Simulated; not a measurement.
# K4O5Tl2Fe2, r2SCAN: a self-consistent calculation at fixed positions

Program: an electronic-structure code (development build), plane waves with its own PAW datasets. The cell is a known structure type with other elements put in, then strained and with its atoms displaced. It was generated, and needn't be a real material.

## Input

Lengths are in Å, energies in eV and positions fractional. Keys for the starting density, mixing and convergence are left out.

```yaml
crystal:
  lattice:
    - [3.341673, 5.376062, -0.001593]
    - [3.338513, -5.374099, 0.000618]
    - [0.2039, 0.001418, -6.616793]
  atoms:
    - { symbol: K, position: [0.779676, 0.214807, 0.019678] }
    - { symbol: K, position: [0.185529, 0.758743, 0.991303] }
    - { symbol: O, position: [0.585877, 0.861994, 0.780194] }
    - { symbol: O, position: [0.137445, 0.434238, 0.227043] }
    - { symbol: O, position: [0.42715, 0.157038, 0.200114] }
    - { symbol: O, position: [0.868591, 0.577007, 0.765571] }
    - { symbol: Tl, position: [0.32355, 0.323524, 0.807884] }
    - { symbol: Tl, position: [0.671983, 0.655215, 0.192425] }
    - { symbol: Fe, position: [0.204766, 0.200714, 0.321234] }
    - { symbol: Fe, position: [0.811513, 0.822193, 0.690697] }
    - { symbol: O, position: [0.967494, 0.97032, 0.497616] }
    - { symbol: K, position: [0.23584, 0.760716, 0.501851] }
    - { symbol: K, position: [0.763436, 0.237682, 0.493171] }
kpoints:
  mp_grid: { grid: [3, 3, 3], shift: [0.0, 0.5, 0.0] }
magnetization:
  spin_polarized: false
scf:
  occupations: { method: cold, width: 0.013 }
  lower_state_search: "off"
hamiltonian:
  pseudopotentials: { kind: paw }
  xc: r2scan
basis:
  ecutwfc: 500
```

## Result

- Free energy: -40899.4755 eV per cell, -3146.1135 eV per atom (its zero depends on the PAW datasets)
- Energy extrapolated to zero smearing: -40899.4754 eV per cell
- Valence electrons: 124
- k-points at the start of the run: 14
- Spin: not polarised

Electrons near each atom are the smooth valence density's integral over a sphere (radii in Å: K 1.40, O 0.95, Tl 1.40, Fe 1.40). The spheres may overlap, only waves up to 11 Å⁻¹ are summed, and the values aren't ionic charges.

| Atom | Electrons |
|---|---|
| K 1 | 7.98 |
| K 2 | 7.99 |
| O 3 | 5.72 |
| O 4 | 5.64 |
| O 5 | 5.67 |
| O 6 | 5.65 |
| Tl 7 | 11.18 |
| Tl 8 | 11.19 |
| Fe 9 | 16.62 |
| Fe 10 | 17.83 |
| O 11 | 5.81 |
| K 12 | 7.93 |
| K 13 | 7.93 |

Long-wave Fourier components of the smooth valence density, as its integral over the cell times exp(-iG·r), in electrons:

| h k l | d, Å | Re | Im |
|---|---|---|---|
| 0 0 1 | 6.617 | -5.28 | -0.22 |
| 1 0 0 | 5.673 | 8.39 | 1.17 |
| 0 1 0 | 5.670 | 5.06 | -0.39 |
| 1 -1 0 | 5.375 | 22.5 | -0.82 |
| 1 0 1 | 4.364 | -29.4 | 1.60 |
| 0 1 1 | 4.362 | -33.1 | 2.75 |
| 1 0 -1 | 4.252 | 8.77 | -1.74 |
| 0 1 -1 | 4.251 | 11.0 | -3.77 |
| 1 -1 1 | 4.173 | -10.5 | -0.46 |
| 1 -1 -1 | 4.171 | -7.60 | -2.25 |
| 1 1 0 | 3.338 | -17.6 | 6.96 |
| 0 0 2 | 3.308 | -18.7 | -0.51 |
| 2 -1 0 | 3.158 | -2.49 | 0.09 |
| 1 -2 0 | 3.157 | 3.21 | 1.90 |

This state isn't known to be the ground state.
